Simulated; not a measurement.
# O6Ba2MoCo, r2SCAN: a self-consistent calculation at fixed positions

Program: an electronic-structure code (development build), plane waves with its own PAW datasets. The cell is strained, with displaced atoms. It was generated, and needn't be a real material.

## Input

Lengths are in Å, energies in eV and positions fractional. Keys for the starting density, mixing and convergence are left out.

```yaml
crystal:
  lattice:
    - [-0.153222, 4.392924, 4.001574]
    - [4.058151, 0.090038, 3.758313]
    - [4.039742, 4.131255, 0.108447]
  atoms:
    - { symbol: O, position: [0.724569, 0.284187, 0.268125] }
    - { symbol: O, position: [0.246189, 0.762655, 0.267646] }
    - { symbol: O, position: [0.275159, 0.750698, 0.729691] }
    - { symbol: O, position: [0.728511, 0.288076, 0.731403] }
    - { symbol: O, position: [0.289559, 0.245962, 0.728566] }
    - { symbol: O, position: [0.751266, 0.709991, 0.255667] }
    - { symbol: Ba, position: [0.250344, 0.244408, 0.281869] }
    - { symbol: Ba, position: [0.753472, 0.757937, 0.690464] }
    - { symbol: Mo, position: [0.506719, 0.487904, 0.469074] }
    - { symbol: Co, position: [0.0082, 0.973676, 0.001953] }
kpoints:
  mp_grid: { grid: [4, 4, 4], shift: [0.5, 0.5, 0.0] }
magnetization:
  spin_polarized: false
scf:
  occupations: { method: fermi_dirac }
  lower_state_search: "off"
hamiltonian:
  pseudopotentials: { kind: paw }
  xc: r2scan
basis:
  ecutwfc: 500
```

## Result

- Free energy: -25445.0641 eV per cell, -2544.5064 eV per atom (its zero depends on the PAW datasets)
- Energy extrapolated to zero smearing: -25444.9804 eV per cell
- Valence electrons: 87
- k-points at the start of the run: 32
- Spin: not polarised

Electrons near each atom are the smooth valence density's integral over a sphere (radii in Å: O 0.95, Ba 1.40, Mo 1.40, Co 1.39). The spheres may overlap, only waves up to 11 Å⁻¹ are summed, and the values aren't ionic charges.

| Atom | Electrons |
|---|---|
| O 1 | 5.92 |
| O 2 | 5.72 |
| O 3 | 5.69 |
| O 4 | 5.68 |
| O 5 | 5.84 |
| O 6 | 5.83 |
| Ba 7 | 7.42 |
| Ba 8 | 7.46 |
| Mo 9 | 14.54 |
| Co 10 | 16.44 |

Long-wave Fourier components of the smooth valence density, as the integral over the cell of the density times exp(-iG·r), in electrons:

| h k l | d, Å | Re | Im |
|---|---|---|---|
| 1 0 0 | 4.924 | 0.66 | -0.27 |
| 1 1 1 | 4.689 | 4.06 | -0.40 |
| 0 1 0 | 4.534 | 1.53 | 1.83 |
| 0 0 1 | 4.523 | -2.24 | -2.31 |
| 1 0 1 | 4.202 | 23.8 | -1.85 |
| 0 1 1 | 4.121 | 23.3 | 5.27 |
| 1 1 0 | 3.814 | 23.4 | 0.08 |
| 1 -1 0 | 3.001 | 17.7 | -9.11 |
| 2 1 1 | 2.954 | 17.5 | 2.01 |
| 1 1 2 | 2.887 | 15.6 | 7.38 |
| 1 0 -1 | 2.844 | 16.8 | -0.50 |
| 1 2 1 | 2.756 | 15.7 | 3.73 |
| 0 1 -1 | 2.710 | 15.5 | 0.44 |
| 2 0 1 | 2.609 | 5.45 | -1.44 |

This state isn't known to be the ground state. Spin polarisation was switched off, and a magnetic state may lie much lower.
